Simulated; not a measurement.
# Cd2H4O4, PBE: a self-consistent calculation at fixed positions

Program: an electronic-structure code (development build), plane waves with its own PAW datasets. The cell is disordered. It was generated, and needn't be a real material.

## Input

Lengths are in Å, energies in eV and positions fractional. Keys for the starting density, mixing and convergence are left out.

```yaml
crystal:
  lattice:
    - [5.064215, -1.075217, 0.915499]
    - [-0.039723, 4.463409, -0.724674]
    - [1.493737, 0.004682, 4.892287]
  atoms:
    - { symbol: Cd, position: [0.513696, 0.421681, 0.210003] }
    - { symbol: Cd, position: [0.892577, 0.053804, 0.30527] }
    - { symbol: H, position: [0.412809, 0.00694, 0.644013] }
    - { symbol: H, position: [0.456577, 0.82303, 0.020301] }
    - { symbol: H, position: [0.128367, 0.569696, 0.18991] }
    - { symbol: O, position: [0.182529, 0.264202, 0.783609] }
    - { symbol: O, position: [0.78163, 0.572365, 0.583745] }
    - { symbol: O, position: [0.232623, 0.855586, 0.432632] }
    - { symbol: H, position: [0.49013, 0.754693, 0.719263] }
    - { symbol: O, position: [0.997569, 0.706398, 0.832008] }
kpoints:
  mp_grid: { grid: [4, 4, 4], shift: [0.0, 0.0, 0.5] }
magnetization:
  spin_polarized: false
scf:
  occupations: { method: fermi_dirac }
  lower_state_search: "off"
hamiltonian:
  pseudopotentials: { kind: paw }
  xc: pbe
basis:
  ecutwfc: 420
```

## Result

- Free energy: -18824.1645 eV per cell, -1882.4165 eV per atom (its zero depends on the PAW datasets)
- Energy extrapolated to zero smearing: -18824.0843 eV per cell
- Valence electrons: 68
- k-points at the start of the run: 32
- Spin: not polarised

Electrons near each atom are the smooth valence density's integral over a sphere (radii in Å: Cd 1.40, H 0.66, O 0.95). The spheres may overlap, only waves up to 11 Å⁻¹ are summed, and the values aren't ionic charges.

| Atom | Electrons |
|---|---|
| Cd 1 | 18.44 |
| Cd 2 | 18.47 |
| H 3 | 0.47 |
| H 4 | 0.48 |
| H 5 | 0.43 |
| O 6 | 5.28 |
| O 7 | 5.31 |
| O 8 | 5.32 |
| H 9 | 0.48 |
| O 10 | 5.25 |

Long-wave Fourier components of the smooth valence density, as its integral over the cell times exp(-iG·r), in electrons:

| h k l | d, Å | Re | Im |
|---|---|---|---|
| 1 0 0 | 4.615 | 3.86 | 5.71 |
| 0 0 1 | 4.567 | -6.67 | -20.5 |
| 0 1 0 | 4.385 | -1.94 | -5.19 |
| 1 0 1 | 4.292 | 3.90 | 5.02 |
| 1 -1 0 | 3.534 | 19.3 | -4.65 |
| 1 -1 1 | 3.496 | 8.88 | -14.3 |
| 0 1 -1 | 3.255 | 2.33 | 0.93 |
| 0 1 1 | 3.079 | -16.9 | -7.29 |
| 1 1 0 | 2.913 | 19.5 | 5.65 |
| 1 1 1 | 2.766 | 5.06 | -24.1 |
| 1 0 -1 | 2.716 | -13.3 | -10.1 |
| 2 0 1 | 2.544 | 19.8 | -18.2 |
| 1 0 2 | 2.520 | 3.17 | 11.7 |
| 2 -1 1 | 2.475 | 22.3 | 8.68 |

This state isn't known to be the ground state.
